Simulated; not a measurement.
# SO4Zn, r2SCAN: a self-consistent calculation at fixed positions

Program: an electronic-structure code (development build), plane waves with its own PAW datasets. The cell is strained, with displaced atoms. It was generated, and needn't be a real material.

## Input

Lengths are in Å, energies in eV and positions fractional. Keys for the starting density, mixing and convergence are left out.

```yaml
crystal:
  lattice:
    - [0.013113, 3.600088, 3.621948]
    - [3.568106, 0.009125, 3.625935]
    - [3.547308, 3.583277, 0.029923]
  atoms:
    - { symbol: S, position: [0.977162, 0.003877, 0.013569] }
    - { symbol: O, position: [0.859472, 0.878331, 0.877811] }
    - { symbol: O, position: [0.897599, 0.907568, 0.363341] }
    - { symbol: O, position: [0.361643, 0.859439, 0.895992] }
    - { symbol: O, position: [0.872528, 0.377849, 0.875662] }
    - { symbol: Zn, position: [0.75768, 0.756004, 0.728383] }
kpoints:
  mp_grid: { grid: [4, 4, 5], shift: [0.0, 0.0, 0.0] }
magnetization:
  spin_polarized: false
scf:
  occupations: { method: fermi_dirac }
  lower_state_search: "off"
hamiltonian:
  pseudopotentials: { kind: paw }
  xc: r2scan
basis:
  ecutwfc: 500
```

## Result

- Free energy: -6497.0570 eV per cell, -1082.8428 eV per atom (its zero depends on the PAW datasets)
- Energy extrapolated to zero smearing: -6497.0570 eV per cell
- Valence electrons: 42
- k-points at the start of the run: 42
- Spin: not polarised

Electrons near each atom are the smooth valence density's integral over a sphere (radii in Å: S 1.32, O 0.95, Zn 1.40). The spheres may overlap, only waves up to 11 Å⁻¹ are summed, and the values aren't ionic charges.

| Atom | Electrons |
|---|---|
| S 1 | 8.93 |
| O 2 | 6.08 |
| O 3 | 6.28 |
| O 4 | 6.01 |
| O 5 | 6.11 |
| Zn 6 | 16.33 |

Long-wave Fourier components of the smooth valence density, as the integral over the cell of the density times exp(-iG·r), in electrons:

| h k l | d, Å | Re | Im |
|---|---|---|---|
| 1 1 1 | 4.156 | 10.1 | -17.8 |
| 0 1 0 | 4.143 | 11.4 | 16.4 |
| 1 0 0 | 4.136 | 11.5 | 16.9 |
| 0 0 1 | 4.110 | 10.3 | 15.7 |
| 1 1 0 | 3.609 | -3.97 | 0.83 |
| 1 0 1 | 3.587 | -7.20 | -0.66 |
| 0 1 1 | 3.551 | -6.56 | -1.13 |
| 2 1 1 | 2.553 | 8.89 | -2.45 |
| 1 2 1 | 2.543 | 8.63 | -1.19 |
| 0 1 -1 | 2.535 | 8.98 | 0.82 |
| 1 -1 0 | 2.526 | 8.99 | 0.82 |
| 1 1 2 | 2.521 | 8.90 | 1.63 |
| 1 0 -1 | 2.519 | 9.01 | -0.53 |
| 2 2 1 | 2.181 | -1.65 | -0.42 |

This state isn't known to be the ground state.
